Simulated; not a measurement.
# Sn6Pr2, PBE: a self-consistent calculation at fixed positions

Program: an electronic-structure code (development build), plane waves with its own PAW datasets. The cell is disordered. It was generated, and needn't be a real material.

## Input

Lengths are in Å, energies in eV and positions fractional. Keys for the starting density, mixing and convergence are left out.

```yaml
crystal:
  lattice:
    - [5.093002, -0.296782, 1.092585]
    - [-0.366091, 6.352984, -1.037814]
    - [-0.974232, -0.351827, 6.481015]
  atoms:
    - { symbol: Sn, position: [0.927556, 0.816905, 0.593139] }
    - { symbol: Sn, position: [0.516216, 0.91585, 0.362147] }
    - { symbol: Sn, position: [0.735413, 0.005068, 0.99188] }
    - { symbol: Sn, position: [0.843402, 0.230616, 0.605675] }
    - { symbol: Sn, position: [0.762737, 0.583109, 0.896968] }
    - { symbol: Sn, position: [0.910077, 0.484785, 0.251903] }
    - { symbol: Pr, position: [0.391754, 0.475653, 0.505642] }
    - { symbol: Pr, position: [0.282991, 0.237741, 0.938121] }
kpoints:
  mp_grid: { grid: [4, 3, 3], shift: [0.5, 0.5, 0.5] }
magnetization:
  spin_polarized: false
scf:
  occupations: { method: fermi_dirac }
  lower_state_search: "off"
hamiltonian:
  pseudopotentials: { kind: paw }
  xc: pbe
basis:
  ecutwfc: 420
```

## Result

- Free energy: -50012.2793 eV per cell, -6251.5349 eV per atom (its zero depends on the PAW datasets)
- Energy extrapolated to zero smearing: -50011.8295 eV per cell
- Valence electrons: 110
- k-points at the start of the run: 18
- Spin: not polarised

Electrons near each atom are the smooth valence density's integral over a sphere (radii in Å: Sn 1.40, Pr 1.40). The spheres may overlap, only waves up to 11 Å⁻¹ are summed, and the values aren't ionic charges.

| Atom | Electrons |
|---|---|
| Sn 1 | 12.48 |
| Sn 2 | 12.33 |
| Sn 3 | 12.51 |
| Sn 4 | 12.51 |
| Sn 5 | 12.52 |
| Sn 6 | 12.47 |
| Pr 7 | 10.54 |
| Pr 8 | 10.51 |

Long-wave Fourier components of the smooth valence density, as its integral over the cell times exp(-iG·r), in electrons:

| h k l | d, Å | Re | Im |
|---|---|---|---|
| 0 0 1 | 6.422 | -6.65 | 5.07 |
| 0 1 0 | 6.255 | -3.11 | -2.34 |
| 1 0 0 | 5.159 | 5.36 | 29.1 |
| 0 1 -1 | 4.998 | -2.39 | -8.26 |
| 1 -1 0 | 4.273 | 0.56 | 4.38 |
| 0 1 1 | 4.097 | 5.68 | -3.80 |
| 1 0 1 | 4.096 | -6.13 | 12.1 |
| 1 0 -1 | 3.952 | 3.70 | -2.24 |
| 1 -1 1 | 3.863 | 12.2 | 13.3 |
| 1 1 0 | 3.740 | -16.3 | 3.33 |
| 1 1 -1 | 3.367 | -8.25 | -15.3 |
| 1 -1 -1 | 3.315 | 1.81 | -23.3 |
| 0 0 2 | 3.211 | 16.9 | 5.47 |
| 0 2 0 | 3.127 | 11.1 | 6.24 |

This state isn't known to be the ground state.
